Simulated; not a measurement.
# AgCl, PBE: a self-consistent calculation at fixed positions

Program: an electronic-structure code (development build), plane waves with its own PAW datasets. The cell is a known structure type with other elements put in, at an estimated volume. It was generated, and needn't be a real material.

## Input

Lengths are in Å, energies in eV and positions fractional. Keys for the starting density, mixing and convergence are left out.

```yaml
crystal:
  lattice:
    - [0.0, 2.841325, 2.841325]
    - [2.841325, 0.0, 2.841325]
    - [2.841325, 2.841325, 0.0]
  atoms:
    - { symbol: Ag, position: [0.0, 0.0, 0.0] }
    - { symbol: Cl, position: [0.5, 0.5, 0.5] }
kpoints:
  mp_grid: { grid: [6, 6, 6], shift: [0.0, 0.0, 0.0] }
magnetization:
  spin_polarized: false
scf:
  occupations: { method: fermi_dirac }
  lower_state_search: "off"
hamiltonian:
  pseudopotentials: { kind: paw }
  xc: pbe
basis:
  ecutwfc: 420
```

## Result

- Free energy: -8670.8904 eV per cell, -4335.4452 eV per atom (its zero depends on the PAW datasets)
- Energy extrapolated to zero smearing: -8670.8902 eV per cell
- Valence electrons: 26
- k-points at the start of the run: 16
- Spin: not polarised

Electrons near each atom are the smooth valence density's integral over a sphere (radii in Å: Ag 1.40, Cl 1.28). The spheres may overlap, only waves up to 11 Å⁻¹ are summed, and the values aren't ionic charges.

| Atom | Electrons |
|---|---|
| Ag 1 | 17.81 |
| Cl 2 | 6.17 |

Long-wave Fourier components of the smooth valence density, as its integral over the cell times exp(-iG·r), in electrons:

| h k l | d, Å | Re | Im |
|---|---|---|---|
| 0 0 1 | 3.281 | 9.50 | 0.00 |
| 0 1 0 | 3.281 | 9.50 | 0.00 |
| 1 0 0 | 3.281 | 9.50 | 0.00 |
| 1 1 1 | 3.281 | 9.50 | 0.00 |
| 0 1 1 | 2.841 | 15.4 | 0.00 |
| 1 0 1 | 2.841 | 15.4 | 0.00 |
| 1 1 0 | 2.841 | 15.4 | 0.00 |
| 0 1 -1 | 2.009 | 9.92 | 0.00 |
| 1 0 -1 | 2.009 | 9.92 | 0.00 |
| 1 1 2 | 2.009 | 9.92 | 0.00 |
| 1 2 1 | 2.009 | 9.92 | 0.00 |
| 1 -1 0 | 2.009 | 9.92 | 0.00 |
| 2 1 1 | 2.009 | 9.92 | 0.00 |
| 1 1 -1 | 1.713 | 5.99 | 0.00 |

This state isn't known to be the ground state.
